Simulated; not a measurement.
# Pt4Sr2Cd8, r2SCAN: a self-consistent calculation at fixed positions

Program: an electronic-structure code (development build), plane waves with its own PAW datasets. The cell is strained, with displaced atoms. It was generated, and needn't be a real material.

## Input

Lengths are in Å, energies in eV and positions fractional. Keys for the starting density, mixing and convergence are left out.

```yaml
crystal:
  lattice:
    - [8.515021, -0.131961, 0.10201]
    - [-0.131961, 8.208945, 0.143707]
    - [0.055517, 0.078209, 4.213424]
  atoms:
    - { symbol: Pt, position: [0.283924, 0.28449, 0.009151] }
    - { symbol: Pt, position: [0.226187, 0.783061, 0.502336] }
    - { symbol: Pt, position: [0.711373, 0.705703, 0.01565] }
    - { symbol: Pt, position: [0.786318, 0.227509, 0.487157] }
    - { symbol: Sr, position: [0.009624, 0.994789, 0.022168] }
    - { symbol: Sr, position: [0.518403, 0.473247, 0.520178] }
    - { symbol: Cd, position: [0.836522, 0.405203, 0.014153] }
    - { symbol: Cd, position: [0.118829, 0.35601, 0.491849] }
    - { symbol: Cd, position: [0.132101, 0.595593, 0.021694] }
    - { symbol: Cd, position: [0.88106, 0.652597, 0.511748] }
    - { symbol: Cd, position: [0.362186, 0.086313, 0.472747] }
    - { symbol: Cd, position: [0.593153, 0.16216, 0.99272] }
    - { symbol: Cd, position: [0.651722, 0.906797, 0.489927] }
    - { symbol: Cd, position: [0.403205, 0.839857, 0.03633] }
kpoints:
  mp_grid: { grid: [2, 3, 4], shift: [0.5, 0.5, 0.5] }
magnetization:
  spin_polarized: false
scf:
  occupations: { method: gaussian, width: 0.0922 }
  lower_state_search: "off"
hamiltonian:
  pseudopotentials: { kind: paw }
  xc: r2scan
basis:
  ecutwfc: 500
```

## Result

- Free energy: -123408.4919 eV per cell, -8814.8923 eV per atom (its zero depends on the PAW datasets)
- Energy extrapolated to zero smearing: -123408.4748 eV per cell
- Valence electrons: 252
- k-points at the start of the run: 12
- Spin: not polarised

Electrons near each atom are the smooth valence density's integral over a sphere (radii in Å: Pt 1.40, Sr 1.40, Cd 1.40). The spheres may overlap, only waves up to 11 Å⁻¹ are summed, and the values aren't ionic charges.

| Atom | Electrons |
|---|---|
| Pt 1 | 17.13 |
| Pt 2 | 17.12 |
| Pt 3 | 17.14 |
| Pt 4 | 17.15 |
| Sr 5 | 7.99 |
| Sr 6 | 8.05 |
| Cd 7 | 19.05 |
| Cd 8 | 18.93 |
| Cd 9 | 18.90 |
| Cd 10 | 18.94 |
| Cd 11 | 18.95 |
| Cd 12 | 18.93 |
| Cd 13 | 18.88 |
| Cd 14 | 18.97 |

Long-wave Fourier components of the smooth valence density, as its integral over the cell times exp(-iG·r), in electrons:

| h k l | d, Å | Re | Im |
|---|---|---|---|
| 1 0 0 | 8.510 | -5.45 | 3.01 |
| 0 1 0 | 8.202 | -4.11 | -0.38 |
| 1 -1 0 | 6.003 | -48.5 | -6.93 |
| 1 1 0 | 5.812 | -49.6 | -1.85 |
| 2 0 0 | 4.255 | -41.0 | -1.80 |
| 0 0 1 | 4.210 | -0.40 | -13.1 |
| 0 2 0 | 4.101 | -35.7 | 3.95 |
| 2 -1 0 | 3.828 | 3.10 | 4.12 |
| 1 0 1 | 3.813 | -13.6 | 1.28 |
| 0 1 1 | 3.803 | -15.1 | -3.51 |
| 1 -2 0 | 3.742 | -7.40 | 2.06 |
| 1 0 -1 | 3.735 | -6.27 | -1.46 |
| 2 1 0 | 3.728 | 10.7 | 4.62 |
| 0 1 -1 | 3.691 | -16.9 | 2.44 |

This state isn't known to be the ground state.
